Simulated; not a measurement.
# Ca8H8Cl7, a composed functional: a self-consistent calculation at fixed positions

Program: an electronic-structure code (development build), plane waves with its own PAW datasets. The cell is a crystal's, with a point defect. It was generated, and needn't be a real material.

## Input

Lengths are in Å, energies in eV and positions fractional. Keys for the starting density, mixing and convergence are left out.

```yaml
crystal:
  lattice:
    - [7.321438, 0.011969, 0.015043]
    - [0.011969, 7.290649, -0.013069]
    - [3.676143, -0.007415, 7.424855]
  atoms:
    - { symbol: Ca, position: [0.414783, 0.228191, 0.169192] }
    - { symbol: Ca, position: [0.410985, 0.75234, 0.131787] }
    - { symbol: Ca, position: [0.931316, 0.258918, 0.145177] }
    - { symbol: Ca, position: [0.919103, 0.769646, 0.141589] }
    - { symbol: Ca, position: [0.316072, 0.987958, 0.856207] }
    - { symbol: Ca, position: [0.343989, 0.498626, 0.85968] }
    - { symbol: Ca, position: [0.842873, 0.015474, 0.842829] }
    - { symbol: Ca, position: [0.83871, 0.519637, 0.863918] }
    - { symbol: H, position: [0.988584, 0.011583, 0.009173] }
    - { symbol: H, position: [0.986835, 0.471302, 0.98788] }
    - { symbol: H, position: [0.508922, 0.003972, 5.1e-05] }
    - { symbol: H, position: [0.515212, 0.505047, 0.98788] }
    - { symbol: H, position: [0.243245, 0.247861, 0.984194] }
    - { symbol: H, position: [0.27192, 0.750299, 0.980211] }
    - { symbol: H, position: [0.741779, 0.265215, 0.021784] }
    - { symbol: H, position: [0.762865, 0.740721, 0.004322] }
    - { symbol: Cl, position: [0.182429, 0.254614, 0.666104] }
    - { symbol: Cl, position: [0.162603, 0.765537, 0.682038] }
    - { symbol: Cl, position: [0.656802, 0.25168, 0.67114] }
    - { symbol: Cl, position: [0.667996, 0.750905, 0.650234] }
    - { symbol: Cl, position: [0.075277, 0.009979, 0.334919] }
    - { symbol: Cl, position: [0.10253, 0.50233, 0.337973] }
    - { symbol: Cl, position: [0.587057, 0.493167, 0.317123] }
kpoints:
  mp_grid: { grid: [3, 3, 3], shift: [0.0, 0.0, 0.0] }
magnetization:
  spin_polarized: false
scf:
  occupations: { method: fermi_dirac }
  lower_state_search: "off"
hamiltonian:
  pseudopotentials: { kind: paw }
  xc: { exchange: r2scan, correlation: pbesol }
basis:
  ecutwfc: 500
```

## Result

- Free energy: -22370.0591 eV per cell, -972.6113 eV per atom (its zero depends on the PAW datasets)
- Energy extrapolated to zero smearing: -22369.9976 eV per cell
- Valence electrons: 137
- k-points at the start of the run: 14
- Spin: not polarised

Electrons near each atom are the smooth valence density's integral over a sphere (radii in Å: Ca 1.40, H 0.66, Cl 1.28). The spheres may overlap, only waves up to 11 Å⁻¹ are summed, and the values aren't ionic charges.

| Atom | Electrons |
|---|---|
| Ca 1 | 8.47 |
| Ca 2 | 8.58 |
| Ca 3 | 8.61 |
| Ca 4 | 8.52 |
| Ca 5 | 8.57 |
| Ca 6 | 8.57 |
| Ca 7 | 8.48 |
| Ca 8 | 8.65 |
| H 9 | 0.77 |
| H 10 | 0.77 |
| H 11 | 0.74 |
| H 12 | 0.75 |
| H 13 | 0.75 |
| H 14 | 0.79 |
| H 15 | 0.73 |
| H 16 | 0.77 |
| Cl 17 | 6.27 |
| Cl 18 | 6.29 |
| Cl 19 | 6.27 |
| Cl 20 | 6.25 |
| Cl 21 | 6.28 |
| Cl 22 | 6.26 |
| Cl 23 | 6.27 |

Long-wave Fourier components of the smooth valence density, as the integral over the cell of the density times exp(-iG·r), in electrons:

| h k l | d, Å | Re | Im |
|---|---|---|---|
| 0 0 1 | 7.417 | 29.0 | 5.22 |
| 0 1 0 | 7.291 | -4.16 | -0.10 |
| 1 0 1 | 6.576 | -3.46 | -2.95 |
| 1 0 0 | 6.554 | 5.93 | -4.92 |
| 0 1 -1 | 5.209 | 4.28 | -2.56 |
| 0 1 1 | 5.190 | 0.12 | 6.58 |
| 1 1 1 | 4.886 | -2.26 | -3.71 |
| 1 1 0 | 4.885 | 5.64 | -3.43 |
| 1 -1 1 | 4.880 | -5.01 | -2.66 |
| 1 -1 0 | 4.863 | 6.68 | -3.72 |
| 1 0 2 | 4.106 | 2.67 | 7.24 |
| 1 0 -1 | 4.090 | 1.00 | 3.61 |
| 0 0 2 | 3.709 | -22.1 | -3.43 |
| 2 0 1 | 3.661 | 4.75 | 7.30 |

This state isn't known to be the ground state.
